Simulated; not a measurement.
# O4B2, PBEsol: a self-consistent calculation at fixed positions

Program: an electronic-structure code (development build), plane waves with its own PAW datasets. The cell is a known structure type with other elements put in, at an estimated volume. It was generated, and needn't be a real material.

## Input

Lengths are in Å, energies in eV and positions fractional. Keys for the starting density, mixing and convergence are left out.

```yaml
crystal:
  lattice:
    - [4.262797, 0.0, 0.0]
    - [0.0, 4.262797, 0.0]
    - [0.0, 0.0, 2.474327]
  atoms:
    - { symbol: O, position: [0.3018, 0.3018, 0.0] }
    - { symbol: O, position: [0.1982, 0.8018, 0.5] }
    - { symbol: O, position: [0.6982, 0.6982, 0.0] }
    - { symbol: O, position: [0.8018, 0.1982, 0.5] }
    - { symbol: B, position: [0.0, 0.0, 0.0] }
    - { symbol: B, position: [0.5, 0.5, 0.5] }
kpoints:
  mp_grid: { grid: [4, 4, 7], shift: [0.0, 0.0, 0.5] }
magnetization:
  spin_polarized: false
scf:
  occupations: { method: gaussian, width: 0.0207 }
  lower_state_search: "off"
hamiltonian:
  pseudopotentials: { kind: paw }
  xc: pbesol
basis:
  ecutwfc: 420
```

## Result

- Free energy: -2542.8125 eV per cell, -423.8021 eV per atom (its zero depends on the PAW datasets)
- Energy extrapolated to zero smearing: -2542.8117 eV per cell
- Valence electrons: 30
- k-points at the start of the run: 24
- Spin: not polarised

Electrons near each atom are the smooth valence density's integral over a sphere (radii in Å: O 0.95, B 1.15). The spheres may overlap, only waves up to 11 Å⁻¹ are summed, and the values aren't ionic charges.

| Atom | Electrons |
|---|---|
| O 1 | 5.59 |
| O 2 | 5.59 |
| O 3 | 5.59 |
| O 4 | 5.59 |
| B 5 | 3.15 |
| B 6 | 3.15 |

Long-wave Fourier components of the smooth valence density, as its integral over the cell times exp(-iG·r), in electrons:

| h k l | d, Å | Re | Im |
|---|---|---|---|
| 1 1 0 | 3.014 | 3.94 | 0.00 |
| 1 -1 0 | 3.014 | 3.94 | 0.00 |
| 0 1 1 | 2.140 | -3.15 | 0.00 |
| 0 1 -1 | 2.140 | -3.15 | 0.00 |
| 1 0 1 | 2.140 | -3.15 | 0.00 |
| 1 0 -1 | 2.140 | -3.15 | 0.00 |
| 0 2 0 | 2.131 | -9.22 | 0.00 |
| 2 0 0 | 2.131 | -9.22 | 0.00 |
| 1 1 1 | 1.913 | -9.93 | 0.00 |
| 1 1 -1 | 1.913 | -9.93 | 0.00 |
| 1 -1 1 | 1.913 | 9.93 | 0.00 |
| 1 -1 -1 | 1.913 | 9.93 | 0.00 |
| 1 2 0 | 1.906 | 6.45 | 0.00 |
| 1 -2 0 | 1.906 | -6.45 | 0.00 |

This state isn't known to be the ground state.
